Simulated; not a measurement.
# S7NiP2K, a composed functional +U: a self-consistent calculation at fixed positions

Program: an electronic-structure code (development build), plane waves with its own PAW datasets. The cell is a known structure type with other elements put in, then strained and with its atoms displaced. It was generated, and needn't be a real material.

## Input

Lengths are in Å, energies in eV and positions fractional. Keys for the starting density, mixing and convergence are left out.

```yaml
crystal:
  lattice:
    - [4.370468, 4.843319, -0.044366]
    - [4.242138, -4.728674, -0.13053]
    - [1.08453, -0.043597, -6.401776]
  atoms:
    - { symbol: S, position: [0.67553, 0.646193, 0.285738] }
    - { symbol: S, position: [0.387724, 0.307174, 0.749792] }
    - { symbol: S, position: [0.006209, 0.003837, 0.01105] }
    - { symbol: S, position: [0.84813, 0.518278, 0.822419] }
    - { symbol: S, position: [0.470323, 0.161784, 0.175876] }
    - { symbol: S, position: [0.213335, 0.578056, 0.244259] }
    - { symbol: S, position: [0.452176, 0.808736, 0.744694] }
    - { symbol: Ni, position: [0.482521, 0.496042, 0.011847] }
    - { symbol: P, position: [0.938662, 0.653396, 0.10354] }
    - { symbol: P, position: [0.364477, 0.064336, 0.904681] }
    - { symbol: K, position: [0.909751, 0.113002, 0.52855] }
kpoints:
  mp_grid: { grid: [3, 3, 3], shift: [0.5, 0.0, 0.0] }
magnetization:
  spin_polarized: false
scf:
  occupations: { method: fermi_dirac, width: 0.1309 }
  lower_state_search: "off"
hamiltonian:
  pseudopotentials: { kind: paw }
  xc: { exchange: slater, correlation: pbe }
  hubbard:
    projectors: all-electron-ortho-atomic
    sites: [{ species: Ni, l: d, u_eff: 3.76 }]
basis:
  ecutwfc: 420
```

## Result

- Free energy: -14608.9922 eV per cell, -1328.0902 eV per atom (its zero depends on the PAW datasets)
- Energy extrapolated to zero smearing: -14608.8864 eV per cell
- Valence electrons: 79
- k-points at the start of the run: 14
- Spin: not polarised

Electrons near each atom are the smooth valence density's integral over a sphere (radii in Å: S 1.32, Ni 1.38, P 1.39, K 1.40). The spheres may overlap, only waves up to 11 Å⁻¹ are summed, and the values aren't ionic charges.

| Atom | Electrons |
|---|---|
| S 1 | 5.37 |
| S 2 | 5.84 |
| S 3 | 5.24 |
| S 4 | 5.10 |
| S 5 | 5.29 |
| S 6 | 5.21 |
| S 7 | 5.19 |
| Ni 8 | 17.76 |
| P 9 | 5.14 |
| P 10 | 5.82 |
| K 11 | 7.78 |

Eigenvalues of the Hubbard occupation matrices (for one spin):

- Ni 8 3d: 0.66 0.78 0.97 0.98 0.99

Long-wave Fourier components of the smooth valence density, as its integral over the cell times exp(-iG·r), in electrons:

| h k l | d, Å | Re | Im |
|---|---|---|---|
| 1 0 0 | 6.433 | -15.9 | -1.37 |
| 0 0 1 | 6.378 | 23.9 | -0.23 |
| 0 1 0 | 6.247 | -14.2 | -1.22 |
| 1 0 1 | 4.855 | -15.8 | -7.82 |
| 0 1 1 | 4.842 | -11.5 | 7.72 |
| 1 -1 0 | 4.784 | 19.2 | -2.39 |
| 1 0 -1 | 4.261 | -17.2 | -4.65 |
| 1 1 0 | 4.230 | 12.9 | 1.30 |
| 0 1 -1 | 4.161 | -19.9 | -2.20 |
| 1 1 1 | 3.875 | 14.2 | 2.63 |
| 1 -1 -1 | 3.862 | 13.8 | -9.37 |
| 1 -1 1 | 3.793 | 13.3 | -12.6 |
| 1 1 -1 | 3.255 | 2.07 | 4.44 |
| 2 0 0 | 3.216 | 19.8 | 15.3 |

This state isn't known to be the ground state.
